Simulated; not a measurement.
# Tb2Sm3Si2, r2SCAN: a self-consistent calculation at fixed positions

Program: an electronic-structure code (development build), plane waves with its own PAW datasets. The cell is a known structure type with other elements put in, at an estimated volume. It was generated, and needn't be a real material.

## Input

Lengths are in Å, energies in eV and positions fractional. Keys for the starting density, mixing and convergence are left out.

```yaml
crystal:
  lattice:
    - [0.0, 4.44482477, 0.0]
    - [5.59995107, -2.22241288, 0.0]
    - [1.3993903, 0.0, -7.1255095]
  atoms:
    - { symbol: Tb, position: [0.61966, 0.23932, 0.67774] }
    - { symbol: Tb, position: [0.38034, 0.76068, 0.32226] }
    - { symbol: Sm, position: [0.0, 0.0, 0.0] }
    - { symbol: Sm, position: [0.3057, 0.6114, 0.8659] }
    - { symbol: Sm, position: [0.6943, 0.3886, 0.1341] }
    - { symbol: Si, position: [0.0927, 0.1854, 0.3602] }
    - { symbol: Si, position: [0.9073, 0.8146, 0.6398] }
kpoints:
  mp_grid: { grid: [5, 4, 3], shift: [0.0, 0.5, 0.0] }
magnetization:
  spin_polarized: false
scf:
  occupations: { method: fermi_dirac }
hamiltonian:
  pseudopotentials: { kind: paw }
  xc: r2scan
basis:
  ecutwfc: 500
```

## Result

- Free energy: -45941.7573 eV per cell, -6563.1082 eV per atom (its zero depends on the PAW datasets)
- Energy extrapolated to zero smearing: -45941.4458 eV per cell
- Valence electrons: 94
- k-points at the start of the run: 30 (the crystal's symmetry wasn't imposed)
- Spin: not polarised

Electrons near each atom are the smooth valence density's integral over a sphere (radii in Å: Tb 1.40, Sm 1.40, Si 1.40). The spheres may overlap, only waves up to 11 Å⁻¹ are summed, and the values aren't ionic charges.

| Atom | Electrons |
|---|---|
| Tb 1 | 16.79 |
| Tb 2 | 16.79 |
| Sm 3 | 13.91 |
| Sm 4 | 13.93 |
| Sm 5 | 13.93 |
| Si 6 | 3.31 |
| Si 7 | 3.31 |

Long-wave Fourier components of the smooth valence density, as its integral over the cell times exp(-iG·r), in electrons:

| h k l | d, Å | Re | Im |
|---|---|---|---|
| 0 0 1 | 7.125 | 13.7 | 0.00 |
| 0 1 0 | 5.495 | -2.45 | -0.01 |
| 0 1 1 | 4.824 | 9.45 | 0.00 |
| 1 -1 0 | 4.121 | -13.7 | 0.00 |
| 1 0 0 | 4.121 | -13.7 | 0.00 |
| 0 1 -1 | 3.995 | -13.5 | -0.01 |
| 1 -1 -1 | 3.684 | 8.81 | 0.00 |
| 1 0 1 | 3.684 | 8.81 | -0.01 |
| 0 0 2 | 3.563 | -8.87 | 0.00 |
| 1 -1 1 | 3.460 | 15.2 | 0.00 |
| 1 0 -1 | 3.460 | 15.1 | -0.01 |
| 0 1 2 | 3.293 | -19.1 | -0.02 |
| 1 -2 0 | 2.827 | 35.9 | 0.01 |
| 1 1 0 | 2.827 | 35.8 | 0.01 |

This state isn't known to be the ground state.
